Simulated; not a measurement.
# Ni2Si6Y2, a composed functional: a self-consistent calculation at fixed positions

Program: an electronic-structure code (development build), plane waves with its own PAW datasets. The cell is strained, with displaced atoms. It was generated, and needn't be a real material.

## Input

Lengths are in Å, energies in eV and positions fractional. Keys for the starting density, mixing and convergence are left out.

```yaml
crystal:
  lattice:
    - [-4.016293, -0.000731, 0.002129]
    - [-0.000719, -3.952479, 0.004143]
    - [-0.005205, 1.965241, 10.487608]
  atoms:
    - { symbol: Ni, position: [0.519764, 0.608879, 0.216947] }
    - { symbol: Si, position: [0.0065, 0.571447, 0.124818] }
    - { symbol: "Y", position: [0.007295, 0.191552, 0.332943] }
    - { symbol: Si, position: [0.499162, 0.088043, 0.106724] }
    - { symbol: Si, position: [0.493915, 0.261798, 0.575638] }
    - { symbol: Ni, position: [0.496255, 0.377068, 0.779119] }
    - { symbol: Si, position: [0.476772, 0.744914, 0.442524] }
    - { symbol: "Y", position: [0.012622, 0.819855, 0.643205] }
    - { symbol: Si, position: [0.984994, 0.426558, 0.905935] }
    - { symbol: Si, position: [0.515943, 0.921977, 0.88962] }
kpoints:
  mp_grid: { grid: [3, 3, 1], shift: [0, 0, 0] }
magnetization:
  spin_polarized: false
scf:
  occupations: { method: fermi_dirac }
hamiltonian:
  pseudopotentials: { kind: paw }
  xc:
    exchange: pbe
    correlation: pbe
    exx: { coeff: 0.426, omega: 0.109 }
basis:
  ecutwfc: 420
```

## Result

The hybrid ran on the mesh above. Its free energy and density were then corrected to a 5×5×2 mesh, by adding the change that a PBE run showed between the two meshes.

- Free energy: -23205.0931 eV per cell, -2320.5093 eV per atom (its zero depends on the PAW datasets)
- Valence electrons: 82
- k-points at the start of the run: 5
- Spin: not polarised

Electrons near each atom are the smooth valence density's integral over a sphere (radii in Å: Ni 1.38, Si 1.40, Y 1.40). The spheres may overlap, only waves up to 11 Å⁻¹ are summed, and the values aren't ionic charges.

| Atom | Electrons |
|---|---|
| Ni 1 | 18.42 |
| Si 2 | 3.67 |
| Y 3 | 8.87 |
| Si 4 | 3.55 |
| Si 5 | 3.78 |
| Ni 6 | 18.31 |
| Si 7 | 3.60 |
| Y 8 | 8.92 |
| Si 9 | 3.35 |
| Si 10 | 3.49 |

Long-wave Fourier components of the smooth valence density, as its integral over the cell times exp(-iG·r), in electrons:

| h k l | d, Å | Re | Im |
|---|---|---|---|
| 0 0 1 | 10.490 | -0.06 | -0.88 |
| 0 0 2 | 5.245 | -30.6 | -2.29 |
| 1 0 0 | 4.016 | -20.7 | 0.58 |
| 0 1 0 | 3.886 | -17.8 | -1.31 |
| 0 1 -1 | 3.883 | -18.4 | -2.17 |
| 1 0 1 | 3.752 | -7.96 | 0.07 |
| 1 0 -1 | 3.749 | -12.0 | 2.59 |
| 0 0 3 | 3.497 | -8.26 | 2.61 |
| 0 1 1 | 3.444 | 4.22 | 0.37 |
| 0 1 -2 | 3.438 | 3.34 | 2.27 |
| 1 0 2 | 3.190 | 20.7 | -1.12 |
| 1 0 -2 | 3.187 | 19.9 | -1.27 |
| 0 1 2 | 2.880 | 30.7 | 2.77 |
| 0 1 -3 | 2.874 | 29.9 | -1.61 |

This state isn't known to be the ground state.
